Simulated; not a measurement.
# O10V4, PBE +U: a self-consistent calculation at fixed positions

Program: an electronic-structure code (development build), plane waves with its own PAW datasets. The cell matches entry 4124511 of the Crystallography Open Database, at 1.000 times its volume per atom.

## Input

Lengths are in Å, energies in eV and positions fractional. Keys for the starting density, mixing and convergence are left out.

```yaml
crystal:
  lattice:
    - [11.498, 0.0, 0.0]
    - [0.0, 3.545, 0.0]
    - [0.0, 0.0, 4.345]
  atoms:
    - { symbol: O, position: [0.3145, 0.0, 0.991], spin: 0.0 }
    - { symbol: O, position: [0.6855, 0.0, 0.991], spin: 0.0 }
    - { symbol: O, position: [0.8145, 0.5, 0.009], spin: 0.0 }
    - { symbol: O, position: [0.1855, 0.5, 0.009], spin: 0.0 }
    - { symbol: O, position: [0.0, 0.0, 0.017], spin: 0.0 }
    - { symbol: O, position: [0.5, 0.5, 0.983], spin: 0.0 }
    - { symbol: O, position: [0.1481, 0.0, 0.4604], spin: 0.0 }
    - { symbol: O, position: [0.8519, 0.0, 0.4604], spin: 0.0 }
    - { symbol: O, position: [0.6481, 0.5, 0.5396], spin: 0.0 }
    - { symbol: O, position: [0.3519, 0.5, 0.5396], spin: 0.0 }
    - { symbol: V, position: [0.1484, 0.0, 0.1083], spin: 2.0 }
    - { symbol: V, position: [0.8516, 0.0, 0.1083], spin: 2.0 }
    - { symbol: V, position: [0.6484, 0.5, 0.8917], spin: 2.0 }
    - { symbol: V, position: [0.3516, 0.5, 0.8917], spin: 2.0 }
kpoints:
  mp_grid: { grid: [2, 5, 4], shift: [0.0, 0.0, 0.0] }
magnetization:
  spin_polarized: true
scf:
  occupations: { method: fermi_dirac, width: 0.1003 }
hamiltonian:
  pseudopotentials: { kind: paw }
  xc: pbe
  hubbard:
    projectors: all-electron-ortho-atomic
    sites: [{ species: V, l: d, u_eff: 1.79 }]
basis:
  ecutwfc: 420
```

## Result

- Free energy: -17322.9508 eV per cell, -1237.3536 eV per atom (its zero depends on the PAW datasets)
- Energy extrapolated to zero smearing: -17322.9508 eV per cell
- Valence electrons: 112
- k-points at the start of the run: 18
- Spin: collinear, with every site's spin moment under 0.01 μB

Electrons near each atom are the smooth valence density's integral over a sphere (radii in Å: O 0.95, V 1.40). The spheres may overlap, only waves up to 11 Å⁻¹ are summed, and the values aren't ionic charges.

| Atom | Electrons |
|---|---|
| O 1 | 5.80 |
| O 2 | 5.80 |
| O 3 | 5.80 |
| O 4 | 5.80 |
| O 5 | 5.80 |
| O 6 | 5.80 |
| O 7 | 5.79 |
| O 8 | 5.79 |
| O 9 | 5.79 |
| O 10 | 5.79 |
| V 11 | 14.78 |
| V 12 | 14.78 |
| V 13 | 14.78 |
| V 14 | 14.78 |

Long-wave Fourier components of the smooth valence density, as its integral over the cell times exp(-iG·r), in electrons:

| h k l | d, Å | Re | Im |
|---|---|---|---|
| 2 0 0 | 5.749 | -23.3 | 0.00 |
| 0 0 1 | 4.345 | 42.1 | 0.00 |
| 1 0 1 | 4.064 | 0.00 | -19.1 |
| 1 0 -1 | 4.064 | 0.00 | 19.1 |
| 2 0 1 | 3.466 | -6.41 | 0.00 |
| 2 0 -1 | 3.466 | -6.41 | 0.00 |
| 1 1 0 | 3.388 | 34.3 | 0.00 |
| 1 -1 0 | 3.388 | 34.3 | 0.00 |
| 4 0 0 | 2.874 | -32.7 | 0.00 |
| 3 0 1 | 2.874 | 0.00 | 23.0 |
| 3 0 -1 | 2.874 | 0.00 | -23.0 |
| 0 1 1 | 2.747 | 0.00 | -23.6 |
| 0 1 -1 | 2.747 | 0.00 | 23.6 |
| 1 1 1 | 2.672 | 6.07 | 0.00 |

This state isn't known to be the ground state.
